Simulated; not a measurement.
# Ag2Be4, PBE: a self-consistent calculation at fixed positions

Program: an electronic-structure code (development build), plane waves with its own PAW datasets. The cell is strained, with displaced atoms. It was generated, and needn't be a real material.

## Input

Lengths are in Å, energies in eV and positions fractional. Keys for the starting density, mixing and convergence are left out.

```yaml
crystal:
  lattice:
    - [-0.132544, 3.225698, 3.13407]
    - [3.069912, -0.058109, 3.059635]
    - [3.046875, 3.128227, -0.035073]
  atoms:
    - { symbol: Ag, position: [0.998937, 0.011367, 0.035688] }
    - { symbol: Ag, position: [0.207241, 0.275996, 0.252819] }
    - { symbol: Be, position: [0.631377, 0.639129, 0.587765] }
    - { symbol: Be, position: [0.077872, 0.676123, 0.632845] }
    - { symbol: Be, position: [0.609319, 0.63487, 0.112764] }
    - { symbol: Be, position: [0.587554, 0.098977, 0.62737] }
kpoints:
  mp_grid: { grid: [5, 5, 5], shift: [0.5, 0.0, 0.5] }
magnetization:
  spin_polarized: false
scf:
  occupations: { method: fermi_dirac }
  lower_state_search: "off"
hamiltonian:
  pseudopotentials: { kind: paw }
  xc: pbe
basis:
  ecutwfc: 420
```

## Result

- Free energy: -15551.1289 eV per cell, -2591.8548 eV per atom (its zero depends on the PAW datasets)
- Energy extrapolated to zero smearing: -15551.1127 eV per cell
- Valence electrons: 46
- k-points at the start of the run: 63
- Spin: not polarised

Electrons near each atom are the smooth valence density's integral over a sphere (radii in Å: Ag 1.40, Be 1.31). The spheres may overlap, only waves up to 11 Å⁻¹ are summed, and the values aren't ionic charges.

| Atom | Electrons |
|---|---|
| Ag 1 | 18.50 |
| Ag 2 | 18.45 |
| Be 3 | 2.27 |
| Be 4 | 2.25 |
| Be 5 | 2.25 |
| Be 6 | 2.30 |

Long-wave Fourier components of the smooth valence density, as its integral over the cell times exp(-iG·r), in electrons:

| h k l | d, Å | Re | Im |
|---|---|---|---|
| 1 0 0 | 3.751 | 16.9 | -12.4 |
| 0 1 0 | 3.633 | 11.0 | -13.3 |
| 0 0 1 | 3.602 | 12.2 | -16.1 |
| 1 1 1 | 3.546 | 11.2 | 8.55 |
| 1 0 1 | 3.203 | 0.07 | -6.15 |
| 0 1 1 | 3.120 | -0.66 | -1.39 |
| 1 1 0 | 3.113 | -0.32 | -2.26 |
| 1 -1 0 | 2.292 | 18.8 | 4.83 |
| 2 1 1 | 2.245 | 18.3 | 0.77 |
| 1 0 -1 | 2.243 | 18.6 | 4.84 |
| 0 1 -1 | 2.220 | 18.8 | -0.07 |
| 1 1 2 | 2.183 | 17.4 | -3.93 |
| 1 2 1 | 2.167 | 17.9 | -4.07 |
| 2 0 1 | 1.961 | 3.87 | 5.32 |

This state isn't known to be the ground state.
